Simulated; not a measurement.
# O4Te2Bi2Ba2, r2SCAN: a self-consistent calculation at fixed positions

Program: an electronic-structure code (development build), plane waves with its own PAW datasets. The cell is a known structure type with other elements put in, at an estimated volume. It was generated, and needn't be a real material.

## Input

Lengths are in Å, energies in eV and positions fractional. Keys for the starting density, mixing and convergence are left out.

```yaml
crystal:
  lattice:
    - [5.937711, 0.0, 0.0]
    - [2.968855, -6.881981, 0.0]
    - [0.0, 0.0, -5.713913]
  atoms:
    - { symbol: O, position: [0.251, 0.0, 0.0] }
    - { symbol: O, position: [0.749, 0.0, 0.5] }
    - { symbol: O, position: [0.749, 0.0, 0.0] }
    - { symbol: O, position: [0.251, 0.0, 0.5] }
    - { symbol: Te, position: [0.748, 0.504, 0.75] }
    - { symbol: Te, position: [0.252, 0.496, 0.25] }
    - { symbol: Bi, position: [0.0689, 0.8622, 0.75] }
    - { symbol: Bi, position: [0.9311, 0.1378, 0.25] }
    - { symbol: Ba, position: [0.3971, 0.2058, 0.75] }
    - { symbol: Ba, position: [0.6029, 0.7942, 0.25] }
kpoints:
  mp_grid: { grid: [4, 3, 3], shift: [0.0, 0.5, 0.0] }
magnetization:
  spin_polarized: false
scf:
  occupations: { method: fermi_dirac }
  lower_state_search: "off"
hamiltonian:
  pseudopotentials: { kind: paw }
  xc: r2scan
basis:
  ecutwfc: 500
```

## Result

- Free energy: -53020.2049 eV per cell, -5302.0205 eV per atom (its zero depends on the PAW datasets)
- Energy extrapolated to zero smearing: -53020.1371 eV per cell
- Valence electrons: 106
- k-points at the start of the run: 14
- Spin: not polarised

Electrons near each atom are the smooth valence density's integral over a sphere (radii in Å: O 0.95, Te 1.40, Bi 1.40, Ba 1.40). The spheres may overlap, only waves up to 11 Å⁻¹ are summed, and the values aren't ionic charges.

| Atom | Electrons |
|---|---|
| O 1 | 5.68 |
| O 2 | 5.68 |
| O 3 | 5.68 |
| O 4 | 5.68 |
| Te 5 | 14.04 |
| Te 6 | 14.04 |
| Bi 7 | 12.69 |
| Bi 8 | 12.69 |
| Ba 9 | 7.48 |
| Ba 10 | 7.48 |

Long-wave Fourier components of the smooth valence density, as its integral over the cell times exp(-iG·r), in electrons:

| h k l | d, Å | Re | Im |
|---|---|---|---|
| 0 1 0 | 6.882 | 15.6 | 0.00 |
| 1 1 0 | 5.452 | 9.89 | 0.00 |
| 1 0 0 | 5.452 | 9.89 | 0.00 |
| 0 1 1 | 4.396 | -5.61 | 0.00 |
| 0 1 -1 | 4.396 | 5.61 | 0.00 |
| 1 0 1 | 3.945 | -8.43 | 0.00 |
| 1 0 -1 | 3.945 | 8.43 | 0.00 |
| 1 1 1 | 3.945 | 8.42 | 0.00 |
| 1 1 -1 | 3.945 | -8.42 | 0.00 |
| 1 2 0 | 3.631 | 8.90 | 0.00 |
| 1 -1 0 | 3.631 | 8.90 | 0.00 |
| 0 2 0 | 3.441 | 30.0 | 0.00 |
| 1 2 1 | 3.064 | -41.3 | 0.00 |
| 1 2 -1 | 3.064 | 41.3 | 0.00 |

This state isn't known to be the ground state.
